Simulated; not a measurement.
# NiO2H2, a composed functional: a self-consistent calculation at fixed positions

Program: an electronic-structure code (development build), plane waves with its own PAW datasets. The cell matches entry 1548811 of the Crystallography Open Database, at 1.033 times its volume per atom.

## Input

Lengths are in Å, energies in eV and positions fractional. Keys for the starting density, mixing and convergence are left out.

```yaml
crystal:
  lattice:
    - [3.161251, 0.0, 0.0]
    - [-1.580625, 2.737725, 0.0]
    - [0.0, 0.0, 4.656748]
  atoms:
    - { symbol: Ni, position: [0.0, 0.0, 0.0], spin: 2.0 }
    - { symbol: O, position: [0.3333, 0.6667, 0.2153] }
    - { symbol: O, position: [0.6667, 0.3333, 0.7847] }
    - { symbol: H, position: [0.3333, 0.6667, 0.4537] }
    - { symbol: H, position: [0.6667, 0.3333, 0.5463] }
kpoints:
  mp_grid: { grid: [4, 4, 2], shift: [0, 0, 0] }
magnetization:
  spin_polarized: true
scf:
  occupations: { method: fermi_dirac }
hamiltonian:
  pseudopotentials: { kind: paw }
  xc: { exchange: pbe, correlation: pbe, exx: { coeff: 0.225 } }
basis:
  ecutwfc: 420
```

## Result

The hybrid ran on the mesh above. Its free energy and density were then corrected to a 7×7×4 mesh, by adding the change that a PBE run showed between the two meshes.

- Free energy: -7004.5116 eV per cell, -1400.9023 eV per atom (its zero depends on the PAW datasets)
- Valence electrons: 32
- k-points at the start of the run: 14
- Spin: collinear
- Total spin moment of the cell: about 2.0 μB

Electrons near each atom are the smooth valence density's integral over a sphere (radii in Å: Ni 1.38, O 0.95, H 0.66). The spheres may overlap, only waves up to 11 Å⁻¹ are summed, and the values aren't ionic charges. The spin moments are the program's own, from other spheres that don't overlap.

| Atom | Electrons | Spin moment, μB |
|---|---|---|
| Ni 1 | 17.53 | 1.72 |
| O 2 | 5.77 | 0.07 |
| O 3 | 5.77 | 0.07 |
| H 4 | 0.76 | 0.00 |
| H 5 | 0.76 | 0.00 |

Long-wave Fourier components of the smooth valence density, as its integral over the cell times exp(-iG·r), in electrons:

| h k l | d, Å | Re | Im |
|---|---|---|---|
| 0 0 1 | 4.657 | 16.6 | 0.00 |
| 0 1 0 | 2.738 | 8.22 | 0.00 |
| 1 0 0 | 2.738 | 8.22 | 0.00 |
| 1 -1 0 | 2.738 | 8.21 | 0.00 |
| 0 1 1 | 2.360 | 17.8 | 0.00 |
| 0 1 -1 | 2.360 | 4.96 | 0.00 |
| 1 0 1 | 2.360 | 4.96 | 0.00 |
| 1 0 -1 | 2.360 | 17.8 | 0.00 |
| 1 -1 1 | 2.360 | 17.8 | 0.00 |
| 1 -1 -1 | 2.360 | 4.96 | 0.00 |
| 0 0 2 | 2.328 | 5.59 | 0.00 |
| 0 1 2 | 1.774 | 13.0 | 0.00 |
| 0 1 -2 | 1.774 | 10.0 | 0.00 |
| 1 0 2 | 1.774 | 10.0 | 0.00 |

This state isn't known to be the ground state.
